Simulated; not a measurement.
# Pb4Pd4O8, a composed functional: a self-consistent calculation at fixed positions

Program: an electronic-structure code (development build), plane waves with its own PAW datasets. The cell is a slab in vacuum. It was generated, and needn't be a real material.

## Input

Lengths are in Å, energies in eV and positions fractional. Keys for the starting density, mixing and convergence are left out.

```yaml
crystal:
  lattice:
    - [4.760873, 0.0, 0.0]
    - [2.64742, 5.350362, 0.0]
    - [0.0, 0.0, 25.82571325]
  atoms:
    - { symbol: Pb, position: [0.95499, 0.156621, 0.45248515] }
    - { symbol: Pb, position: [0.167277, 0.686721, 0.64136231] }
    - { symbol: Pb, position: [0.331455, 0.381898, 0.37401225] }
    - { symbol: Pb, position: [0.506327, 0.946695, 0.56052576] }
    - { symbol: Pd, position: [0.025126, 0.029139, 0.32912934] }
    - { symbol: Pd, position: [0.202467, 0.539417, 0.51759665] }
    - { symbol: Pd, position: [0.648249, 0.747214, 0.42033885] }
    - { symbol: Pd, position: [0.869644, 0.320174, 0.60114575] }
    - { symbol: O, position: [0.856918, 0.829423, 0.47090672] }
    - { symbol: O, position: [0.140442, 0.277765, 0.67087066] }
    - { symbol: O, position: [0.553505, 0.503528, 0.44982555] }
    - { symbol: O, position: [0.761902, 0.016904, 0.63390963] }
    - { symbol: O, position: [0.420175, 0.77494, 0.35007497] }
    - { symbol: O, position: [0.578322, 0.281559, 0.53808992] }
    - { symbol: O, position: [0.734666, 0.04427, 0.39464588] }
    - { symbol: O, position: [0.932487, 0.614702, 0.56566371] }
kpoints:
  mp_grid: { grid: [4, 4, 1], shift: [0.0, 0.5, 0.0] }
magnetization:
  spin_polarized: false
scf:
  occupations: { method: fermi_dirac }
  lower_state_search: "off"
hamiltonian:
  pseudopotentials: { kind: paw }
  xc: { exchange: { rpw86: 0.35, pbe: 0.65 }, correlation: vwn5 }
efield:
  axis: 3
  dipole_correction: true
basis:
  ecutwfc: 420
```

## Result

- Free energy: -80902.5452 eV per cell, -5056.4091 eV per atom (its zero depends on the PAW datasets)
- Energy extrapolated to zero smearing: -80902.3912 eV per cell
- Valence electrons: 176
- k-points at the start of the run: 8
- Spin: not polarised

Electrons near each atom are the smooth valence density's integral over a sphere (radii in Å: Pb 1.40, Pd 1.40, O 0.95). The spheres may overlap, only waves up to 11 Å⁻¹ are summed, and the values aren't ionic charges.

| Atom | Electrons |
|---|---|
| Pb 1 | 12.20 |
| Pb 2 | 11.98 |
| Pb 3 | 11.96 |
| Pb 4 | 12.06 |
| Pd 5 | 17.29 |
| Pd 6 | 18.21 |
| Pd 7 | 17.94 |
| Pd 8 | 17.14 |
| O 9 | 5.74 |
| O 10 | 5.35 |
| O 11 | 5.76 |
| O 12 | 5.59 |
| O 13 | 5.60 |
| O 14 | 5.72 |
| O 15 | 5.76 |
| O 16 | 5.93 |

Long-wave Fourier components of the smooth valence density, as the integral over the cell of the density times exp(-iG·r), in electrons:

| h k l | d, Å | Re | Im |
|---|---|---|---|
| 0 0 1 | 25.826 | -139 | -7.63 |
| 0 0 2 | 12.913 | 55.2 | 6.53 |
| 0 0 3 | 8.609 | 16.3 | 1.84 |
| 0 0 4 | 6.456 | -38.4 | -7.75 |
| 0 1 0 | 5.350 | 0.25 | 0.50 |
| 0 1 1 | 5.239 | 10.9 | -17.8 |
| 0 1 -1 | 5.239 | 0.15 | 13.1 |
| 0 0 5 | 5.165 | 20.0 | 4.77 |
| 0 1 2 | 4.943 | -24.9 | 22.3 |
| 0 1 -2 | 4.943 | -7.04 | -10.8 |
| 0 1 3 | 4.544 | 28.5 | -11.3 |
| 0 1 -3 | 4.544 | 8.49 | -2.13 |
| 1 1 0 | 4.428 | 8.90 | 6.85 |
| 1 1 1 | 4.364 | -8.11 | -18.6 |

This state isn't known to be the ground state.
